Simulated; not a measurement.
# Si2Au2Yb2, PBE: a self-consistent calculation at fixed positions

Program: an electronic-structure code (development build), plane waves with its own PAW datasets. The cell matches entry 8103429 of the Crystallography Open Database, at 1.044 times its volume per atom.

## Input

Lengths are in Å, energies in eV and positions fractional. Keys for the starting density, mixing and convergence are left out.

```yaml
crystal:
  lattice:
    - [-2.23060457, 3.56277823, 3.84128674]
    - [2.23060457, -3.56277823, 3.84128674]
    - [2.23060457, 3.56277823, -3.84128674]
  atoms:
    - { symbol: Si, position: [0.656, 0.341, 0.315] }
    - { symbol: Si, position: [0.026, 0.341, 0.685] }
    - { symbol: Au, position: [0.2275, 0.0057, 0.2218] }
    - { symbol: Au, position: [0.7839, 0.0057, 0.7782] }
    - { symbol: Yb, position: [0.6371, 0.6371, 0.0] }
    - { symbol: Yb, position: [0.2077, 0.7077, 0.5] }
kpoints:
  mp_grid: { grid: [4, 5, 5], shift: [0.5, 0.5, 0.0] }
magnetization:
  spin_polarized: true
scf:
  occupations: { method: cold, width: 0.0953 }
hamiltonian:
  pseudopotentials: { kind: paw }
  xc: pbe
basis:
  ecutwfc: 420
```

## Result

- Free energy: -55164.6058 eV per cell, -9194.1010 eV per atom (its zero depends on the PAW datasets)
- Energy extrapolated to zero smearing: -55164.6975 eV per cell
- Valence electrons: 94
- k-points at the start of the run: 50
- Spin: collinear, with every site's spin moment under 0.01 μB

Electrons near each atom are the smooth valence density's integral over a sphere (radii in Å: Si 1.40, Au 1.40, Yb 1.40). The spheres may overlap, only waves up to 11 Å⁻¹ are summed, and the values aren't ionic charges.

| Atom | Electrons |
|---|---|
| Si 1 | 3.36 |
| Si 2 | 3.36 |
| Au 3 | 17.97 |
| Au 4 | 17.97 |
| Yb 5 | 22.09 |
| Yb 6 | 22.07 |

Long-wave Fourier components of the smooth valence density, as its integral over the cell times exp(-iG·r), in electrons:

| h k l | d, Å | Re | Im |
|---|---|---|---|
| 0 1 -1 | 5.224 | -1.25 | -2.65 |
| 1 0 0 | 5.224 | -1.25 | -2.65 |
| 0 1 0 | 3.858 | 9.01 | 28.0 |
| 1 0 -1 | 3.858 | 9.01 | 28.0 |
| 1 1 -1 | 3.841 | 7.52 | -26.5 |
| 1 -1 0 | 3.781 | 3.42 | 0.00 |
| 0 0 1 | 3.781 | 3.42 | 0.00 |
| 1 -1 1 | 3.563 | 8.75 | 0.00 |
| 0 2 -1 | 2.695 | 14.8 | -8.19 |
| 1 1 0 | 2.695 | 14.8 | -8.19 |
| 1 1 -2 | 2.695 | 14.8 | -8.19 |
| 2 0 -1 | 2.695 | 14.8 | -8.19 |
| 0 1 -2 | 2.617 | -32.4 | 27.4 |
| 1 0 1 | 2.617 | -32.4 | 27.4 |

A later search on this cell and these settings reached a state 4.4 meV per atom lower, so the state above isn't the ground state.
